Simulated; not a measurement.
# Mo2S4, PBE: a self-consistent calculation at fixed positions

Program: an electronic-structure code (development build), plane waves with its own PAW datasets. The cell is strained, with displaced atoms. It was generated, and needn't be a real material.

## Input

Lengths are in Å, energies in eV and positions fractional. Keys for the starting density, mixing and convergence are left out.

```yaml
crystal:
  lattice:
    - [1.543715, 2.703359, 0.049944]
    - [-1.562518, 2.714215, 0.013649]
    - [0.141722, 0.143365, 12.130288]
  atoms:
    - { symbol: Mo, position: [0.32364, 0.338726, 0.252752] }
    - { symbol: Mo, position: [0.664402, 0.665992, 0.751238] }
    - { symbol: S, position: [0.340845, 0.332354, 0.618291] }
    - { symbol: S, position: [0.673684, 0.66448, 0.122638] }
    - { symbol: S, position: [0.356024, 0.319702, 0.874057] }
    - { symbol: S, position: [0.640605, 0.670682, 0.386657] }
kpoints:
  mp_grid: { grid: [7, 7, 2], shift: [0.0, 0.0, 0.0] }
magnetization:
  spin_polarized: false
scf:
  occupations: { method: fermi_dirac }
  lower_state_search: "off"
hamiltonian:
  pseudopotentials: { kind: paw }
  xc: pbe
basis:
  ecutwfc: 420
```

## Result

- Free energy: -13525.2244 eV per cell, -2254.2041 eV per atom (its zero depends on the PAW datasets)
- Energy extrapolated to zero smearing: -13525.2238 eV per cell
- Valence electrons: 52
- k-points at the start of the run: 50
- Spin: not polarised

Electrons near each atom are the smooth valence density's integral over a sphere (radii in Å: Mo 1.40, S 1.32). The spheres may overlap, only waves up to 11 Å⁻¹ are summed, and the values aren't ionic charges.

| Atom | Electrons |
|---|---|
| Mo 1 | 12.96 |
| Mo 2 | 13.10 |
| S 3 | 5.47 |
| S 4 | 5.51 |
| S 5 | 5.63 |
| S 6 | 5.46 |

Long-wave Fourier components of the smooth valence density, as its integral over the cell times exp(-iG·r), in electrons:

| h k l | d, Å | Re | Im |
|---|---|---|---|
| 0 0 1 | 12.125 | -0.54 | 0.22 |
| 0 0 2 | 6.063 | -22.5 | 0.56 |
| 0 0 3 | 4.042 | -0.64 | -0.38 |
| 0 0 4 | 3.031 | 5.14 | -0.68 |
| 1 1 0 | 2.708 | -10.9 | -0.15 |
| 0 1 0 | 2.703 | -11.2 | 0.02 |
| 1 0 0 | 2.686 | -11.3 | -0.17 |
| 1 1 1 | 2.656 | 6.42 | 0.20 |
| 0 1 -1 | 2.643 | 6.62 | -0.18 |
| 1 0 1 | 2.640 | -6.83 | -0.22 |
| 0 1 1 | 2.633 | -6.32 | 0.26 |
| 1 1 -1 | 2.630 | -6.62 | -0.20 |
| 1 0 -1 | 2.604 | 7.23 | 0.96 |
| 1 1 2 | 2.495 | 5.99 | 0.12 |

This state isn't known to be the ground state.
